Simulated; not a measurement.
# ZnAu, PBEsol with spin-orbit coupling: a self-consistent calculation at fixed positions

Program: an electronic-structure code (development build), plane waves with its own PAW datasets. The cell is a known structure type with other elements put in, at an estimated volume. It was generated, and needn't be a real material.

## Input

Lengths are in Å, energies in eV and positions fractional. Keys for the starting density, mixing and convergence are left out.

```yaml
crystal:
  lattice:
    - [3.058503, 0.0, 0.0]
    - [0.0, 3.058503, 0.0]
    - [0.0, 0.0, 3.058503]
  atoms:
    - { symbol: Zn, position: [0.5, 0.5, 0.5] }
    - { symbol: Au, position: [0.0, 0.0, 0.0] }
kpoints:
  mp_grid: { grid: [6, 6, 6], shift: [0.5, 0.5, 0.5] }
magnetization:
  noncollinear: true
  spin_orbit: true
scf:
  occupations: { method: gaussian, width: 0.0661 }
hamiltonian:
  pseudopotentials: { kind: paw_fr }
  xc: pbesol
basis:
  ecutwfc: 420
```

## Result

- Free energy: -16325.2690 eV per cell, -8162.6345 eV per atom (its zero depends on the PAW datasets)
- Energy extrapolated to zero smearing: -16325.2677 eV per cell
- Valence electrons: 31
- k-points at the start of the run: 10
- Spin: spinor wavefunctions, with every site's spin moment under 0.01 μB

Electrons near each atom are the smooth valence density's integral over a sphere (radii in Å: Zn 1.40, Au 1.40). The spheres may overlap, only waves up to 11 Å⁻¹ are summed, and the values aren't ionic charges.

| Atom | Electrons |
|---|---|
| Zn 1 | 11.54 |
| Au 2 | 18.12 |

Long-wave Fourier components of the smooth valence density, as its integral over the cell times exp(-iG·r), in electrons:

| h k l | d, Å | Re | Im |
|---|---|---|---|
| 0 0 1 | 3.058 | 3.38 | 0.00 |
| 0 1 0 | 3.058 | 3.38 | 0.00 |
| 1 0 0 | 3.058 | 3.38 | 0.00 |
| 0 1 1 | 2.163 | 14.7 | 0.00 |
| 0 1 -1 | 2.163 | 14.7 | 0.00 |
| 1 0 1 | 2.163 | 14.7 | 0.00 |
| 1 0 -1 | 2.163 | 14.7 | 0.00 |
| 1 1 0 | 2.163 | 14.7 | 0.00 |
| 1 -1 0 | 2.163 | 14.7 | 0.00 |
| 1 1 1 | 1.766 | -0.16 | 0.00 |
| 1 1 -1 | 1.766 | -0.16 | 0.00 |
| 1 -1 1 | 1.766 | -0.16 | 0.00 |
| 1 -1 -1 | 1.766 | -0.16 | 0.00 |
| 0 0 2 | 1.529 | 8.91 | 0.00 |

This state isn't known to be the ground state.
